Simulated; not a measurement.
# Ba3Pt3Ge9, r2SCAN: a self-consistent calculation at fixed positions

Program: an electronic-structure code (development build), plane waves with its own PAW datasets. The cell is a slab in vacuum. It was generated, and needn't be a real material.

## Input

Lengths are in Å, energies in eV and positions fractional. Keys for the starting density, mixing and convergence are left out.

```yaml
crystal:
  lattice:
    - [4.349299, 0.0, 0.0]
    - [2.154648, -5.50445, 0.0]
    - [0.0, 0.0, 27.91958794]
  atoms:
    - { symbol: Ba, position: [0.858443, 0.143538, 0.34853812] }
    - { symbol: Ba, position: [0.820277, 0.405975, 0.50220487] }
    - { symbol: Ba, position: [0.637537, 0.715563, 0.64493801] }
    - { symbol: Pt, position: [0.601045, 0.743525, 0.30444575] }
    - { symbol: Pt, position: [0.579021, 0.015093, 0.44807351] }
    - { symbol: Pt, position: [0.384233, 0.2677, 0.5935165] }
    - { symbol: Ge, position: [0.186309, 0.465103, 0.4155653] }
    - { symbol: Ge, position: [0.13937, 0.723279, 0.54818068] }
    - { symbol: Ge, position: [0.996628, 0.997484, 0.69555425] }
    - { symbol: Ge, position: [0.6196, 0.693337, 0.38954227] }
    - { symbol: Ge, position: [0.525926, 0.953789, 0.53559362] }
    - { symbol: Ge, position: [0.44864, 0.237033, 0.6713999] }
    - { symbol: Ge, position: [0.314766, 0.559626, 0.31916243] }
    - { symbol: Ge, position: [0.04218, 0.848596, 0.46692563] }
    - { symbol: Ge, position: [0.977517, 0.164112, 0.59956985] }
kpoints:
  mp_grid: { grid: [5, 3, 1], shift: [0.0, 0.5, 0.0] }
magnetization:
  spin_polarized: false
scf:
  occupations: { method: fermi_dirac }
  lower_state_search: "off"
hamiltonian:
  pseudopotentials: { kind: paw }
  xc: r2scan
efield:
  axis: 3
  dipole_correction: true
basis:
  ecutwfc: 500
```

## Result

- Free energy: -94226.8794 eV per cell, -6281.7920 eV per atom (its zero depends on the PAW datasets)
- Energy extrapolated to zero smearing: -94226.8019 eV per cell
- Valence electrons: 210
- k-points at the start of the run: 8
- Spin: not polarised

Electrons near each atom are the smooth valence density's integral over a sphere (radii in Å: Ba 1.40, Pt 1.40, Ge 1.40). The spheres may overlap, only waves up to 11 Å⁻¹ are summed, and the values aren't ionic charges.

| Atom | Electrons |
|---|---|
| Ba 1 | 7.45 |
| Ba 2 | 7.53 |
| Ba 3 | 7.49 |
| Pt 4 | 17.45 |
| Pt 5 | 17.66 |
| Pt 6 | 17.76 |
| Ge 7 | 13.08 |
| Ge 8 | 13.25 |
| Ge 9 | 12.89 |
| Ge 10 | 13.30 |
| Ge 11 | 13.38 |
| Ge 12 | 13.36 |
| Ge 13 | 13.93 |
| Ge 14 | 14.18 |
| Ge 15 | 13.74 |

Long-wave Fourier components of the smooth valence density, as its integral over the cell times exp(-iG·r), in electrons:

| h k l | d, Å | Re | Im |
|---|---|---|---|
| 0 0 1 | 27.920 | -151 | -3.45 |
| 0 0 2 | 13.960 | 33.7 | -0.33 |
| 0 0 3 | 9.306 | 34.8 | 6.93 |
| 0 0 4 | 6.980 | -21.6 | -6.26 |
| 0 0 5 | 5.584 | -12.9 | -2.81 |
| 0 1 0 | 5.504 | 18.7 | 12.5 |
| 0 1 1 | 5.401 | 20.8 | 18.7 |
| 0 1 -1 | 5.401 | -53.5 | -33.0 |
| 0 1 2 | 5.121 | -25.7 | -21.8 |
| 0 1 -2 | 5.121 | 52.2 | 23.7 |
| 0 1 3 | 4.738 | -3.69 | -10.5 |
| 0 1 -3 | 4.738 | -25.2 | -5.27 |
| 0 0 6 | 4.653 | 6.47 | 10.3 |
| 0 1 4 | 4.322 | 30.1 | 42.0 |

This state isn't known to be the ground state.
